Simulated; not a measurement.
# Si4Ca2Cu4, LDA: a self-consistent calculation at fixed positions

Program: an electronic-structure code (development build), plane waves with its own PAW datasets. The cell is strained, with displaced atoms. It was generated, and needn't be a real material.

## Input

Lengths are in Å, energies in eV and positions fractional. Keys for the starting density, mixing and convergence are left out.

```yaml
crystal:
  lattice:
    - [-2.30834, 2.191729, 5.233353]
    - [4.21491, -0.077567, -0.130978]
    - [-0.155133, 8.25392, 0.144576]
  atoms:
    - { symbol: Si, position: [0.790096, 0.389955, 0.294354] }
    - { symbol: Si, position: [0.762382, 0.401215, 0.819264] }
    - { symbol: Si, position: [0.228155, 0.599186, 0.19656] }
    - { symbol: Si, position: [0.245263, 0.604304, 0.691183] }
    - { symbol: Ca, position: [0.006772, 0.03888, 0.983887] }
    - { symbol: Ca, position: [0.983088, 0.004737, 0.50105] }
    - { symbol: Cu, position: [0.495808, 0.297073, 0.6226] }
    - { symbol: Cu, position: [0.492368, 0.211928, 0.126176] }
    - { symbol: Cu, position: [0.486402, 0.764104, 0.878036] }
    - { symbol: Cu, position: [0.488412, 0.705785, 0.364356] }
kpoints:
  mp_grid: { grid: [4, 5, 3], shift: [0.0, 0.5, 0.0] }
magnetization:
  spin_polarized: false
scf:
  occupations: { method: fermi_dirac, width: 0.0912 }
  lower_state_search: "off"
hamiltonian:
  pseudopotentials: { kind: paw }
  xc: lda
basis:
  ecutwfc: 420
```

## Result

- Free energy: -32205.7046 eV per cell, -3220.5705 eV per atom (its zero depends on the PAW datasets)
- Energy extrapolated to zero smearing: -32205.6598 eV per cell
- Valence electrons: 112
- k-points at the start of the run: 31
- Spin: not polarised

Electrons near each atom are the smooth valence density's integral over a sphere (radii in Å: Si 1.40, Ca 1.40, Cu 1.40). The spheres may overlap, only waves up to 11 Å⁻¹ are summed, and the values aren't ionic charges.

| Atom | Electrons |
|---|---|
| Si 1 | 3.40 |
| Si 2 | 3.33 |
| Si 3 | 3.51 |
| Si 4 | 3.43 |
| Ca 5 | 8.49 |
| Ca 6 | 8.48 |
| Cu 7 | 18.59 |
| Cu 8 | 18.64 |
| Cu 9 | 18.65 |
| Cu 10 | 18.56 |

Long-wave Fourier components of the smooth valence density, as its integral over the cell times exp(-iG·r), in electrons:

| h k l | d, Å | Re | Im |
|---|---|---|---|
| 0 0 1 | 7.563 | 1.18 | -0.63 |
| 1 0 1 | 5.348 | -0.88 | 0.26 |
| 1 0 0 | 5.122 | -51.7 | -3.58 |
| 1 -1 0 | 3.978 | 10.6 | 3.18 |
| 1 0 2 | 3.870 | 10.5 | 2.31 |
| 0 1 0 | 3.810 | 3.47 | -1.41 |
| 1 -1 1 | 3.787 | -9.80 | 3.49 |
| 0 0 2 | 3.782 | 6.44 | 1.12 |
| 1 0 -1 | 3.622 | -0.58 | -2.49 |
| 0 1 1 | 3.611 | 9.45 | -1.02 |
| 1 -1 -1 | 3.304 | -9.81 | -1.31 |
| 0 1 -1 | 3.226 | 8.85 | 0.85 |
| 1 -1 2 | 2.998 | -41.9 | -0.36 |
| 0 1 2 | 2.894 | -40.6 | -3.79 |

This state isn't known to be the ground state.
